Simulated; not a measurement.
# GeNaF6, revPBE: a self-consistent calculation at fixed positions

Program: an electronic-structure code (development build), plane waves with its own PAW datasets. The cell is a known structure type with other elements put in, at an estimated volume. It was generated, and needn't be a real material.

## Input

Lengths are in Å, energies in eV and positions fractional. Keys for the starting density, mixing and convergence are left out.

```yaml
crystal:
  lattice:
    - [0.0, 3.916873, 3.916873]
    - [3.916873, 0.0, 3.916873]
    - [3.916873, 3.916873, 0.0]
  atoms:
    - { symbol: Ge, position: [0.0, 0.0, 0.0] }
    - { symbol: Na, position: [0.5, 0.5, 0.5] }
    - { symbol: F, position: [0.774, 0.226, 0.226] }
    - { symbol: F, position: [0.226, 0.774, 0.226] }
    - { symbol: F, position: [0.226, 0.774, 0.774] }
    - { symbol: F, position: [0.774, 0.226, 0.774] }
    - { symbol: F, position: [0.226, 0.226, 0.774] }
    - { symbol: F, position: [0.774, 0.774, 0.226] }
kpoints:
  mp_grid: { grid: [4, 4, 4], shift: [0.0, 0.0, 0.0] }
magnetization:
  spin_polarized: false
scf:
  occupations: { method: fermi_dirac }
  lower_state_search: "off"
hamiltonian:
  pseudopotentials: { kind: paw }
  xc: revpbe
basis:
  ecutwfc: 420
```

## Result

- Free energy: -10647.2149 eV per cell, -1330.9019 eV per atom (its zero depends on the PAW datasets)
- Energy extrapolated to zero smearing: -10647.0940 eV per cell
- Valence electrons: 65
- k-points at the start of the run: 8
- Spin: not polarised

Electrons near each atom are the smooth valence density's integral over a sphere (radii in Å: Ge 1.40, Na 1.40, F 0.96). The spheres may overlap, only waves up to 11 Å⁻¹ are summed, and the values aren't ionic charges.

| Atom | Electrons |
|---|---|
| Ge 1 | 15.85 |
| Na 2 | 8.66 |
| F 3 | 6.72 |
| F 4 | 6.72 |
| F 5 | 6.72 |
| F 6 | 6.72 |
| F 7 | 6.72 |
| F 8 | 6.72 |

Long-wave Fourier components of the smooth valence density, as its integral over the cell times exp(-iG·r), in electrons:

| h k l | d, Å | Re | Im |
|---|---|---|---|
| 0 1 0 | 4.523 | 9.29 | 0.00 |
| 1 0 0 | 4.523 | 9.29 | 0.00 |
| 0 0 1 | 4.523 | 9.29 | 0.00 |
| 1 1 1 | 4.523 | 9.29 | 0.00 |
| 1 1 0 | 3.917 | 30.6 | 0.00 |
| 0 1 1 | 3.917 | 30.6 | 0.00 |
| 1 0 1 | 3.917 | 30.6 | 0.00 |
| 1 -1 0 | 2.770 | 5.99 | 0.00 |
| 1 2 1 | 2.770 | 5.99 | 0.00 |
| 2 1 1 | 2.770 | 5.99 | 0.00 |
| 0 1 -1 | 2.770 | 5.99 | 0.00 |
| 1 0 -1 | 2.770 | 5.99 | 0.00 |
| 1 1 2 | 2.770 | 5.99 | 0.00 |
| 1 2 0 | 2.362 | 1.01 | 0.00 |

This state isn't known to be the ground state.
